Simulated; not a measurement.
# Ni2Si2Yb, PBE: a self-consistent calculation at fixed positions

Program: an electronic-structure code (development build), plane waves with its own PAW datasets. The cell is disordered. It was generated, and needn't be a real material.

## Input

Lengths are in Å, energies in eV and positions fractional. Keys for the starting density, mixing and convergence are left out.

```yaml
crystal:
  lattice:
    - [4.753836, -0.546206, 0.366985]
    - [-0.300324, 3.799774, -0.286954]
    - [-0.343057, 0.216143, 4.275806]
  atoms:
    - { symbol: Ni, position: [0.776476, 0.264892, 0.44148] }
    - { symbol: Ni, position: [0.994127, 0.815994, 0.266664] }
    - { symbol: Si, position: [0.831043, 0.753908, 0.765489] }
    - { symbol: Si, position: [0.264546, 0.428826, 0.434096] }
    - { symbol: Yb, position: [0.434705, 0.120037, 0.928229] }
kpoints:
  mp_grid: { grid: [4, 5, 4], shift: [0.5, 0.0, 0.5] }
magnetization:
  spin_polarized: false
scf:
  occupations: { method: fermi_dirac }
  lower_state_search: "off"
hamiltonian:
  pseudopotentials: { kind: paw }
  xc: pbe
basis:
  ecutwfc: 420
```

## Result

- Free energy: -26746.4292 eV per cell, -5349.2858 eV per atom (its zero depends on the PAW datasets)
- Energy extrapolated to zero smearing: -26746.3527 eV per cell
- Valence electrons: 68
- k-points at the start of the run: 40
- Spin: not polarised

Electrons near each atom are the smooth valence density's integral over a sphere (radii in Å: Ni 1.38, Si 1.40, Yb 1.40). The spheres may overlap, only waves up to 11 Å⁻¹ are summed, and the values aren't ionic charges.

| Atom | Electrons |
|---|---|
| Ni 1 | 18.12 |
| Ni 2 | 18.20 |
| Si 3 | 3.62 |
| Si 4 | 3.52 |
| Yb 5 | 22.34 |

Long-wave Fourier components of the smooth valence density, as its integral over the cell times exp(-iG·r), in electrons:

| h k l | d, Å | Re | Im |
|---|---|---|---|
| 1 0 0 | 4.705 | 1.06 | 7.98 |
| 0 0 1 | 4.294 | -0.36 | -11.3 |
| 0 1 0 | 3.747 | 16.5 | -12.8 |
| 1 -1 0 | 3.261 | -12.9 | -27.0 |
| 1 0 -1 | 3.192 | -24.2 | 3.13 |
| 1 0 1 | 3.152 | -10.6 | -38.6 |
| 0 1 -1 | 2.852 | 0.71 | 1.24 |
| 0 1 1 | 2.795 | 22.6 | 2.23 |
| 1 1 0 | 2.685 | 1.85 | 14.8 |
| 1 -1 1 | 2.608 | 1.14 | -15.6 |
| 1 -1 -1 | 2.585 | 10.1 | -9.32 |
| 2 0 0 | 2.353 | 9.49 | 15.2 |
| 1 1 -1 | 2.299 | -29.9 | 19.5 |
| 1 1 1 | 2.254 | -14.5 | -8.30 |

This state isn't known to be the ground state.
